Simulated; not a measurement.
# Sn2H8, a composed functional: a self-consistent calculation at fixed positions

Program: an electronic-structure code (development build), plane waves with its own PAW datasets. The cell is a slab in vacuum. It was generated, and needn't be a real material.

## Input

Lengths are in Å, energies in eV and positions fractional. Keys for the starting density, mixing and convergence are left out.

```yaml
crystal:
  lattice:
    - [4.762353, 0.0, 0.0]
    - [-2.432799, 4.437275, 0.0]
    - [0.0, 0.0, 24.33289354]
  atoms:
    - { symbol: Sn, position: [0.961225, 0.767344, 0.34932138] }
    - { symbol: Sn, position: [0.31689, 0.24153, 0.51846992] }
    - { symbol: H, position: [0.006033, 0.468597, 0.36809687] }
    - { symbol: H, position: [0.784115, 0.093719, 0.65067862] }
    - { symbol: H, position: [0.253442, 0.531531, 0.49357923] }
    - { symbol: H, position: [0.95709, 0.953693, 0.52128204] }
    - { symbol: H, position: [0.140272, 0.61169, 0.62011599] }
    - { symbol: H, position: [0.749546, 0.856781, 0.40762053] }
    - { symbol: H, position: [0.574263, 0.37978, 0.56907101] }
    - { symbol: H, position: [0.479957, 0.16125, 0.45958062] }
kpoints:
  mp_grid: { grid: [4, 4, 1], shift: [0.0, 0.0, 0.0] }
magnetization:
  spin_polarized: false
scf:
  occupations: { method: fermi_dirac }
  lower_state_search: "off"
hamiltonian:
  pseudopotentials: { kind: paw }
  xc: { exchange: pbe, correlation: vwn5 }
efield:
  axis: 3
  dipole_correction: true
basis:
  ecutwfc: 420
```

## Result

- Free energy: -12287.3536 eV per cell, -1228.7354 eV per atom (its zero depends on the PAW datasets)
- Energy extrapolated to zero smearing: -12287.3196 eV per cell
- Valence electrons: 36
- k-points at the start of the run: 10
- Spin: not polarised

Electrons near each atom are the smooth valence density's integral over a sphere (radii in Å: Sn 1.40, H 0.66). The spheres may overlap, only waves up to 11 Å⁻¹ are summed, and the values aren't ionic charges.

| Atom | Electrons |
|---|---|
| Sn 1 | 12.18 |
| Sn 2 | 12.62 |
| H 3 | 0.70 |
| H 4 | 0.42 |
| H 5 | 0.68 |
| H 6 | 0.71 |
| H 7 | 0.43 |
| H 8 | 0.61 |
| H 9 | 0.70 |
| H 10 | 0.67 |

Long-wave Fourier components of the smooth valence density, as its integral over the cell times exp(-iG·r), in electrons:

| h k l | d, Å | Re | Im |
|---|---|---|---|
| 0 0 1 | 24.333 | -28.5 | -9.12 |
| 0 0 2 | 12.166 | 12.3 | 9.13 |
| 0 0 3 | 8.111 | -0.28 | 0.49 |
| 0 0 4 | 6.083 | 0.22 | -11.8 |
| 0 0 5 | 4.867 | -8.86 | 16.2 |
| 0 1 0 | 4.437 | 1.24 | -0.46 |
| 0 1 1 | 4.365 | 9.09 | 3.81 |
| 0 1 -1 | 4.365 | -10.7 | 5.43 |
| 1 -1 0 | 4.217 | 12.1 | -13.3 |
| 1 0 0 | 4.176 | 6.62 | -6.23 |
| 0 1 2 | 4.169 | -12.3 | -12.2 |
| 0 1 -2 | 4.169 | 12.4 | -14.4 |
| 1 -1 1 | 4.155 | -18.1 | 7.64 |
| 1 -1 -1 | 4.155 | -3.78 | 11.6 |

This state isn't known to be the ground state.
